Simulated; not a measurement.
# Al2O4Cu2, PBE +U: a self-consistent calculation at fixed positions

Program: an electronic-structure code (development build), plane waves with its own PAW datasets. The cell is strained, with displaced atoms. It was generated, and needn't be a real material.

## Input

Lengths are in Å, energies in eV and positions fractional. Keys for the starting density, mixing and convergence are left out.

```yaml
crystal:
  lattice:
    - [0.717522, -2.800637, 0.031532]
    - [0.679983, 0.221718, -4.962341]
    - [5.229098, 1.249571, 2.486524]
  atoms:
    - { symbol: Al, position: [0.536205, 0.989909, 0.484512] }
    - { symbol: Al, position: [0.001225, 0.510335, 0.50162] }
    - { symbol: O, position: [0.015258, 0.121524, 0.36395] }
    - { symbol: O, position: [0.520767, 0.640481, 0.36014] }
    - { symbol: O, position: [0.522662, 0.373728, 0.63262] }
    - { symbol: O, position: [0.001797, 0.857247, 0.605606] }
    - { symbol: Cu, position: [0.99083, 0.990161, 0.987992] }
    - { symbol: Cu, position: [0.479551, 0.510273, 0.996195] }
kpoints:
  mp_grid: { grid: [6, 4, 3], shift: [0.5, 0.5, 0.5] }
magnetization:
  spin_polarized: false
scf:
  occupations: { method: fermi_dirac, width: 0.0806 }
hamiltonian:
  pseudopotentials: { kind: paw }
  xc: pbe
  hubbard:
    projectors: all-electron-ortho-atomic
    sites: [{ species: Cu, l: d, u_eff: 4.69 }]
basis:
  ecutwfc: 420
```

## Result

- Free energy: -16596.6129 eV per cell, -2074.5766 eV per atom (its zero depends on the PAW datasets)
- Energy extrapolated to zero smearing: -16596.6129 eV per cell
- Valence electrons: 68
- k-points at the start of the run: 36
- Spin: not polarised

Electrons near each atom are the smooth valence density's integral over a sphere (radii in Å: Al 1.40, O 0.95, Cu 1.40). The spheres may overlap, only waves up to 11 Å⁻¹ are summed, and the values aren't ionic charges.

| Atom | Electrons |
|---|---|
| Al 1 | 5.32 |
| Al 2 | 4.91 |
| O 3 | 5.89 |
| O 4 | 5.93 |
| O 5 | 5.87 |
| O 6 | 5.98 |
| Cu 7 | 18.25 |
| Cu 8 | 18.37 |

Eigenvalues of the Hubbard occupation matrices (for one spin):

- Cu 7 3d: 0.93 0.99 0.99 1.00 1.00
- Cu 8 3d: 0.92 0.99 0.99 1.00 1.00

Long-wave Fourier components of the smooth valence density, as the integral over the cell of the density times exp(-iG·r), in electrons:

| h k l | d, Å | Re | Im |
|---|---|---|---|
| 0 0 1 | 5.675 | 15.7 | 0.62 |
| 0 1 0 | 4.803 | 0.06 | 3.16 |
| 0 1 -1 | 4.327 | -1.05 | 1.29 |
| 0 1 1 | 3.238 | 0.00 | 0.77 |
| 1 0 0 | 2.890 | 0.20 | -0.15 |
| 0 0 2 | 2.837 | 28.3 | 2.92 |
| 0 1 -2 | 2.822 | 1.17 | 0.43 |
| 1 0 1 | 2.591 | -0.84 | -1.14 |
| 1 0 -1 | 2.561 | -0.23 | -1.79 |
| 1 -1 0 | 2.493 | 36.7 | 1.37 |
| 0 2 -1 | 2.481 | 38.3 | -1.86 |
| 1 1 0 | 2.460 | 36.1 | 1.56 |
| 1 -1 1 | 2.431 | 26.9 | 3.65 |
| 0 2 0 | 2.401 | 24.5 | -0.08 |

This state isn't known to be the ground state.
